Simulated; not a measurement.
# NaCrSe2, HSE06: a self-consistent calculation at fixed positions

Program: an electronic-structure code (development build), plane waves with its own PAW datasets. The cell is strained, with displaced atoms. It was generated, and needn't be a real material.

## Input

Lengths are in Å, energies in eV and positions fractional. Keys for the starting density, mixing and convergence are left out.

```yaml
crystal:
  lattice:
    - [1.863808, 3.270841, 0.019619]
    - [-1.813546, 3.241822, -0.046291]
    - [0.102372, -2.19872, 6.84168]
  atoms:
    - { symbol: Na, position: [0.537702, 0.493751, 0.501023] }
    - { symbol: Cr, position: [0.010636, 0.002186, 0.99614], spin: 3.0 }
    - { symbol: Se, position: [0.263863, 0.254712, 0.797121] }
    - { symbol: Se, position: [0.726357, 0.746058, 0.191112] }
kpoints:
  mp_grid: { grid: [6, 6, 3], shift: [0, 0, 0] }
magnetization:
  spin_polarized: true
scf:
  occupations: { method: fermi_dirac }
hamiltonian:
  pseudopotentials: { kind: paw }
  xc: hse06
basis:
  ecutwfc: 420
```

## Result

- Free energy: -15808.4916 eV per cell, -3952.1229 eV per atom (its zero depends on the PAW datasets)
- Energy extrapolated to zero smearing: -15808.4916 eV per cell
- Valence electrons: 55
- k-points at the start of the run: 56
- Spin: collinear
- Total spin moment of the cell: about 3.0 μB

Electrons near each atom are the smooth valence density's integral over a sphere (radii in Å: Na 1.40, Cr 1.40, Se 1.40). The spheres may overlap, only waves up to 11 Å⁻¹ are summed, and the values aren't ionic charges. The spin moments are the program's own, from other spheres that don't overlap.

| Atom | Electrons | Spin moment, μB |
|---|---|---|
| Na 1 | 8.27 | -0.01 |
| Cr 2 | 13.25 | 2.98 |
| Se 3 | 15.20 | -0.10 |
| Se 4 | 15.20 | -0.11 |

Long-wave Fourier components of the smooth valence density, as the integral over the cell of the density times exp(-iG·r), in electrons:

| h k l | d, Å | Re | Im |
|---|---|---|---|
| 0 0 1 | 6.829 | 14.1 | 0.72 |
| 0 0 2 | 3.415 | -1.56 | -0.98 |
| 1 1 -1 | 3.220 | -1.29 | 0.33 |
| 1 0 0 | 3.197 | 0.38 | 0.88 |
| 0 1 0 | 3.125 | 2.22 | -0.40 |
| 1 1 0 | 3.095 | -6.02 | -2.74 |
| 0 1 -1 | 3.067 | -5.01 | 0.79 |
| 1 0 -1 | 3.051 | -5.71 | -2.27 |
| 1 0 1 | 2.761 | 33.6 | -0.68 |
| 1 1 -2 | 2.759 | 32.9 | -3.13 |
| 0 1 1 | 2.660 | 33.6 | 0.94 |
| 0 1 -2 | 2.555 | -9.43 | 0.04 |
| 1 1 1 | 2.539 | -6.65 | 0.20 |
| 1 0 -2 | 2.501 | -7.80 | 0.84 |

This state isn't known to be the ground state.
